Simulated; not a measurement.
# Fe4Ti2Sn2, r2SCAN: a self-consistent calculation at fixed positions

Program: an electronic-structure code (development build), plane waves with its own PAW datasets. The cell is strained, with displaced atoms. It was generated, and needn't be a real material.

## Input

Lengths are in Å, energies in eV and positions fractional. Keys for the starting density, mixing and convergence are left out.

```yaml
crystal:
  lattice:
    - [-3.023935, -0.017011, 2.923481]
    - [3.00235, -0.000176, 2.901896]
    - [0.016835, 6.053749, -0.017187]
  atoms:
    - { symbol: Fe, position: [0.974835, 0.510327, 0.257135] }
    - { symbol: Fe, position: [0.464656, 0.004044, 0.774786] }
    - { symbol: Fe, position: [0.003976, 0.587953, 0.759239] }
    - { symbol: Fe, position: [0.501073, 0.982609, 0.234737] }
    - { symbol: Ti, position: [0.999859, 0.997359, 0.490432] }
    - { symbol: Ti, position: [0.46303, 0.475911, 0.979045] }
    - { symbol: Sn, position: [0.999009, 0.02439, 0.017081] }
    - { symbol: Sn, position: [0.518801, 0.508581, 0.477896] }
kpoints:
  mp_grid: { grid: [4, 4, 3], shift: [0.0, 0.0, 0.0] }
magnetization:
  spin_polarized: false
scf:
  occupations: { method: fermi_dirac, width: 0.0157 }
  lower_state_search: "off"
hamiltonian:
  pseudopotentials: { kind: paw }
  xc: r2scan
basis:
  ecutwfc: 500
```

## Result

- Free energy: -35028.2272 eV per cell, -4378.5284 eV per atom (its zero depends on the PAW datasets)
- Energy extrapolated to zero smearing: -35028.2269 eV per cell
- Valence electrons: 116
- k-points at the start of the run: 26
- Spin: not polarised

Electrons near each atom are the smooth valence density's integral over a sphere (radii in Å: Fe 1.40, Ti 1.40, Sn 1.40). The spheres may overlap, only waves up to 11 Å⁻¹ are summed, and the values aren't ionic charges.

| Atom | Electrons |
|---|---|
| Fe 1 | 16.26 |
| Fe 2 | 16.15 |
| Fe 3 | 16.15 |
| Fe 4 | 16.22 |
| Ti 5 | 11.24 |
| Ti 6 | 11.36 |
| Sn 7 | 12.92 |
| Sn 8 | 12.75 |

Long-wave Fourier components of the smooth valence density, as the integral over the cell of the density times exp(-iG·r), in electrons:

| h k l | d, Å | Re | Im |
|---|---|---|---|
| 0 0 1 | 6.054 | 3.87 | -2.32 |
| 1 0 0 | 4.204 | 0.46 | -1.90 |
| 0 1 0 | 4.173 | 1.94 | 6.83 |
| 1 0 -1 | 3.466 | -6.27 | -2.70 |
| 1 0 1 | 3.440 | 4.73 | -4.12 |
| 0 1 -1 | 3.436 | 9.02 | -3.38 |
| 0 1 1 | 3.435 | 1.07 | -2.25 |
| 0 0 2 | 3.027 | -15.1 | 7.12 |
| 1 -1 0 | 3.013 | -13.0 | -8.67 |
| 1 1 0 | 2.913 | -13.6 | 2.05 |
| 1 -1 -1 | 2.703 | -9.77 | 1.59 |
| 1 -1 1 | 2.692 | 4.07 | 2.05 |
| 1 1 -1 | 2.631 | 3.31 | 1.83 |
| 1 1 1 | 2.619 | -9.53 | 2.99 |

This state isn't known to be the ground state. Spin polarisation was switched off, and a magnetic state may lie much lower.
